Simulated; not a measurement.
# Li8Zn4Si3, a composed functional: a self-consistent calculation at fixed positions

Program: an electronic-structure code (development build), plane waves with its own PAW datasets. The cell is a crystal's, with a point defect. It was generated, and needn't be a real material.

## Input

Lengths are in Å, energies in eV and positions fractional. Keys for the starting density, mixing and convergence are left out.

```yaml
crystal:
  lattice:
    - [4.278749, 0.002457, 0.025229]
    - [-2.137247, 3.695455, -0.004957]
    - [0.097707, 0.034243, 17.211216]
  atoms:
    - { symbol: Li, position: [0.261125, 0.636071, 0.037987] }
    - { symbol: Li, position: [0.685882, 0.304127, 0.962459] }
    - { symbol: Zn, position: [0.971391, 0.992593, 0.389714] }
    - { symbol: Zn, position: [0.029594, 0.050998, 0.621111] }
    - { symbol: Li, position: [0.306906, 0.631459, 0.533876] }
    - { symbol: Li, position: [0.671291, 0.332675, 0.453859] }
    - { symbol: Zn, position: [0.966624, 0.945916, 0.137953] }
    - { symbol: Zn, position: [0.956798, 0.977801, 0.86642] }
    - { symbol: Si, position: [0.2821, 0.671199, 0.874673] }
    - { symbol: Li, position: [0.320984, 0.677488, 0.70026] }
    - { symbol: Li, position: [0.665737, 0.295755, 0.295684] }
    - { symbol: Li, position: [0.258748, 0.65383, 0.210523] }
    - { symbol: Li, position: [0.651107, 0.318193, 0.789975] }
    - { symbol: Si, position: [0.312322, 0.667211, 0.365461] }
    - { symbol: Si, position: [0.660181, 0.32417, 0.629344] }
kpoints:
  mp_grid: { grid: [5, 5, 1], shift: [0.5, 0.5, 0.5] }
magnetization:
  spin_polarized: false
scf:
  occupations: { method: fermi_dirac, width: 0.1204 }
  lower_state_search: "off"
hamiltonian:
  pseudopotentials: { kind: paw }
  xc: { exchange: rpw86, correlation: pbe }
basis:
  ecutwfc: 420
```

## Result

- Free energy: -16987.8986 eV per cell, -1132.5266 eV per atom (its zero depends on the PAW datasets)
- Energy extrapolated to zero smearing: -16987.7950 eV per cell
- Valence electrons: 84
- k-points at the start of the run: 13
- Spin: not polarised

Electrons near each atom are the smooth valence density's integral over a sphere (radii in Å: Li 1.40, Zn 1.40, Si 1.40). The spheres may overlap, only waves up to 11 Å⁻¹ are summed, and the values aren't ionic charges.

| Atom | Electrons |
|---|---|
| Li 1 | 2.52 |
| Li 2 | 2.58 |
| Zn 3 | 11.37 |
| Zn 4 | 11.41 |
| Li 5 | 2.60 |
| Li 6 | 2.70 |
| Zn 7 | 10.99 |
| Zn 8 | 11.40 |
| Si 9 | 3.33 |
| Li 10 | 2.68 |
| Li 11 | 2.65 |
| Li 12 | 2.63 |
| Li 13 | 2.66 |
| Si 14 | 3.33 |
| Si 15 | 3.35 |

Long-wave Fourier components of the smooth valence density, as its integral over the cell times exp(-iG·r), in electrons:

| h k l | d, Å | Re | Im |
|---|---|---|---|
| 0 0 1 | 17.210 | -4.86 | 2.79 |
| 0 0 2 | 8.605 | -0.74 | 3.63 |
| 0 0 3 | 5.737 | -2.50 | 1.47 |
| 0 0 4 | 4.303 | -36.1 | 3.82 |
| 1 0 0 | 3.705 | 28.7 | 1.74 |
| 1 -1 0 | 3.701 | 23.3 | 3.24 |
| 0 1 0 | 3.697 | 25.8 | 2.50 |
| 1 0 1 | 3.631 | 0.67 | 0.53 |
| 1 -1 1 | 3.625 | -2.86 | -0.90 |
| 0 1 1 | 3.617 | 3.82 | 5.56 |
| 1 0 -1 | 3.613 | -0.62 | 2.85 |
| 1 -1 -1 | 3.613 | -1.21 | -1.50 |
| 0 1 -1 | 3.611 | -5.50 | 5.65 |
| 0 0 5 | 3.442 | 8.49 | -3.57 |

This state isn't known to be the ground state.
